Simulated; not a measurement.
# SrNiPt3, PBEsol with spin-orbit coupling: a self-consistent calculation at fixed positions

Program: an electronic-structure code (development build), plane waves with its own PAW datasets. The cell is a known structure type with other elements put in, at an estimated volume. It was generated, and needn't be a real material.

## Input

Lengths are in Å, energies in eV and positions fractional. Keys for the starting density, mixing and convergence are left out.

```yaml
crystal:
  lattice:
    - [4.214005, 0.0, 0.0]
    - [0.0, 4.214005, 0.0]
    - [0.0, 0.0, 4.214005]
  atoms:
    - { symbol: Sr, position: [0.0, 0.0, 0.0] }
    - { symbol: Ni, position: [0.5, 0.5, 0.5] }
    - { symbol: Pt, position: [0.5, 0.5, 0.0] }
    - { symbol: Pt, position: [0.0, 0.5, 0.5] }
    - { symbol: Pt, position: [0.5, 0.0, 0.5] }
kpoints:
  mp_grid: { grid: [4, 4, 4], shift: [0.0, 0.0, 0.0] }
magnetization:
  noncollinear: true
  spin_orbit: true
scf:
  occupations: { method: fermi_dirac }
hamiltonian:
  pseudopotentials: { kind: paw_fr }
  xc: pbesol
basis:
  ecutwfc: 420
```

## Result

- Free energy: -46546.9174 eV per cell, -9309.3835 eV per atom (its zero depends on the PAW datasets)
- Energy extrapolated to zero smearing: -46546.8410 eV per cell
- Valence electrons: 82
- k-points at the start of the run: 10
- Spin: spinor wavefunctions, with every site's spin moment under 0.01 μB

Electrons near each atom are the smooth valence density's integral over a sphere (radii in Å: Sr 1.40, Ni 1.38, Pt 1.40). The spheres may overlap, only waves up to 11 Å⁻¹ are summed, and the values aren't ionic charges.

| Atom | Electrons |
|---|---|
| Sr 1 | 8.41 |
| Ni 2 | 20.78 |
| Pt 3 | 17.51 |
| Pt 4 | 17.51 |
| Pt 5 | 17.51 |

Long-wave Fourier components of the smooth valence density, as its integral over the cell times exp(-iG·r), in electrons:

| h k l | d, Å | Re | Im |
|---|---|---|---|
| 0 0 1 | 4.214 | -22.7 | 0.00 |
| 0 1 0 | 4.214 | -22.7 | 0.00 |
| 1 0 0 | 4.214 | -22.7 | 0.00 |
| 0 1 1 | 2.980 | 7.35 | 0.00 |
| 0 1 -1 | 2.980 | 7.35 | 0.00 |
| 1 0 1 | 2.980 | 7.35 | 0.00 |
| 1 0 -1 | 2.980 | 7.35 | 0.00 |
| 1 1 0 | 2.980 | 7.35 | 0.00 |
| 1 -1 0 | 2.980 | 7.35 | 0.00 |
| 1 1 1 | 2.433 | 17.1 | 0.00 |
| 1 1 -1 | 2.433 | 17.1 | 0.00 |
| 1 -1 1 | 2.433 | 17.1 | 0.00 |
| 1 -1 -1 | 2.433 | 17.1 | 0.00 |
| 0 0 2 | 2.107 | 34.3 | 0.00 |

This state isn't known to be the ground state.
